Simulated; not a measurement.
# Bi2O4Cl, a composed functional: a self-consistent calculation at fixed positions

Program: an electronic-structure code (development build), plane waves with its own PAW datasets. The cell is a crystal's, with a point defect. It was generated, and needn't be a real material.

## Input

Lengths are in Å, energies in eV and positions fractional. Keys for the starting density, mixing and convergence are left out.

```yaml
crystal:
  lattice:
    - [3.945474, -0.011138, -0.037978]
    - [-0.011138, 3.890027, -0.018645]
    - [-0.08742, -0.042917, 9.085698]
  atoms:
    - { symbol: Bi, position: [0.508276, 0.50757, 0.713489] }
    - { symbol: Bi, position: [0.502104, 0.508239, 0.28735] }
    - { symbol: O, position: [0.506817, 0.005083, 0.839364] }
    - { symbol: O, position: [0.997352, 0.497136, 0.846503] }
    - { symbol: O, position: [0.498044, 0.011238, 0.158727] }
    - { symbol: O, position: [0.007467, 0.49305, 0.159579] }
    - { symbol: Cl, position: [0.991961, 0.999837, 0.496155] }
kpoints:
  mp_grid: { grid: [5, 5, 2], shift: [0.5, 0.0, 0.5] }
magnetization:
  spin_polarized: false
scf:
  occupations: { method: fermi_dirac, width: 0.0532 }
  lower_state_search: "off"
hamiltonian:
  pseudopotentials: { kind: paw }
  xc: { exchange: r2scan, correlation: pbesol }
total_charge: -1
basis:
  ecutwfc: 500
```

## Result

- Free energy: -28204.3061 eV per cell, -4029.1866 eV per atom (its zero depends on the PAW datasets)
- Energy extrapolated to zero smearing: -28204.2691 eV per cell
- Valence electrons: 62
- k-points at the start of the run: 25
- Spin: not polarised

Electrons near each atom are the smooth valence density's integral over a sphere (radii in Å: Bi 1.40, O 0.95, Cl 1.28). The spheres may overlap, only waves up to 11 Å⁻¹ are summed, and the values aren't ionic charges.

| Atom | Electrons |
|---|---|
| Bi 1 | 12.68 |
| Bi 2 | 12.68 |
| O 3 | 5.50 |
| O 4 | 5.46 |
| O 5 | 5.49 |
| O 6 | 5.48 |
| Cl 7 | 6.28 |

Long-wave Fourier components of the smooth valence density, as its integral over the cell times exp(-iG·r), in electrons:

| h k l | d, Å | Re | Im |
|---|---|---|---|
| 0 0 1 | 9.084 | 0.14 | -0.23 |
| 0 0 2 | 4.542 | -22.5 | 0.46 |
| 1 0 0 | 3.945 | -14.8 | 0.88 |
| 0 1 0 | 3.890 | -14.7 | 0.14 |
| 1 0 -1 | 3.644 | 1.01 | -0.12 |
| 1 0 1 | 3.593 | -0.61 | -0.60 |
| 0 1 -1 | 3.588 | 0.11 | -0.69 |
| 0 1 1 | 3.563 | -0.32 | -0.63 |
| 0 0 3 | 3.028 | -10.8 | 0.00 |
| 1 0 -2 | 3.007 | 18.2 | -0.54 |
| 0 1 -2 | 2.969 | 17.2 | -0.30 |
| 1 0 2 | 2.950 | 17.1 | 0.00 |
| 0 1 2 | 2.941 | 16.5 | -0.44 |
| 1 -1 0 | 2.778 | 0.72 | 0.49 |

This state isn't known to be the ground state.
